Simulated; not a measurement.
# Ca4Ni4Ge4H4, r2SCAN: a self-consistent calculation at fixed positions

Program: an electronic-structure code (development build), plane waves with its own PAW datasets. The cell is a slab in vacuum. It was generated, and needn't be a real material.

## Input

Lengths are in Å, energies in eV and positions fractional. Keys for the starting density, mixing and convergence are left out.

```yaml
crystal:
  lattice:
    - [3.913144, 0.0, 0.0]
    - [-0.447225, 7.670939, 0.0]
    - [0.0, 0.0, 23.18877511]
  atoms:
    - { symbol: Ca, position: [0.269078, 0.102594, 0.45238327] }
    - { symbol: Ca, position: [0.146249, 0.150851, 0.62784615] }
    - { symbol: Ca, position: [0.8352, 0.872145, 0.36678769] }
    - { symbol: Ca, position: [0.608714, 0.786912, 0.54331737] }
    - { symbol: Ni, position: [0.297263, 0.50911, 0.38562637] }
    - { symbol: Ni, position: [0.131766, 0.506577, 0.55692547] }
    - { symbol: Ni, position: [0.70989, 0.463218, 0.46399511] }
    - { symbol: Ni, position: [0.583188, 0.459233, 0.62991644] }
    - { symbol: Ge, position: [0.232307, 0.670599, 0.47334933] }
    - { symbol: Ge, position: [0.085248, 0.603276, 0.62858917] }
    - { symbol: Ge, position: [0.758538, 0.364808, 0.37020131] }
    - { symbol: Ge, position: [0.723395, 0.321697, 0.53017044] }
    - { symbol: H, position: [0.281511, 0.994125, 0.36655666] }
    - { symbol: H, position: [0.126795, 0.953577, 0.54920714] }
    - { symbol: H, position: [0.686395, 0.982705, 0.45494951] }
    - { symbol: H, position: [0.640353, 0.950513, 0.63344334] }
kpoints:
  mp_grid: { grid: [5, 3, 1], shift: [0.5, 0.0, 0.0] }
magnetization:
  spin_polarized: false
scf:
  occupations: { method: fermi_dirac }
  lower_state_search: "off"
hamiltonian:
  pseudopotentials: { kind: paw }
  xc: r2scan
efield:
  axis: 3
  dipole_correction: true
basis:
  ecutwfc: 500
```

## Result

- Free energy: -47941.4702 eV per cell, -2996.3419 eV per atom (its zero depends on the PAW datasets)
- Energy extrapolated to zero smearing: -47941.3943 eV per cell
- Valence electrons: 172
- k-points at the start of the run: 8
- Spin: not polarised

Electrons near each atom are the smooth valence density's integral over a sphere (radii in Å: Ca 1.40, Ni 1.38, Ge 1.40, H 0.66). The spheres may overlap, only waves up to 11 Å⁻¹ are summed, and the values aren't ionic charges.

| Atom | Electrons |
|---|---|
| Ca 1 | 8.51 |
| Ca 2 | 8.34 |
| Ca 3 | 8.40 |
| Ca 4 | 8.70 |
| Ni 5 | 17.74 |
| Ni 6 | 18.69 |
| Ni 7 | 18.38 |
| Ni 8 | 17.78 |
| Ge 9 | 13.26 |
| Ge 10 | 14.00 |
| Ge 11 | 13.06 |
| Ge 12 | 13.85 |
| H 13 | 0.71 |
| H 14 | 0.65 |
| H 15 | 0.70 |
| H 16 | 0.61 |

Long-wave Fourier components of the smooth valence density, as the integral over the cell of the density times exp(-iG·r), in electrons:

| h k l | d, Å | Re | Im |
|---|---|---|---|
| 0 0 1 | 23.189 | -142 | 3.30 |
| 0 0 2 | 11.594 | 70.6 | -4.20 |
| 0 0 3 | 7.730 | 0.96 | 2.19 |
| 0 1 0 | 7.671 | -74.6 | -5.57 |
| 0 1 1 | 7.283 | 61.2 | -2.82 |
| 0 1 -1 | 7.283 | 62.3 | 10.4 |
| 0 1 2 | 6.397 | -29.5 | 9.29 |
| 0 1 -2 | 6.397 | -31.5 | -8.53 |
| 0 0 4 | 5.797 | -36.4 | 1.02 |
| 0 1 3 | 5.445 | -3.10 | -10.2 |
| 0 1 -3 | 5.445 | -1.08 | 1.76 |
| 0 0 5 | 4.638 | 27.2 | -2.98 |
| 0 1 4 | 4.625 | 20.4 | 6.35 |
| 0 1 -4 | 4.625 | 19.6 | 4.49 |

This state isn't known to be the ground state. Spin polarisation was switched off, and a magnetic state may lie much lower.
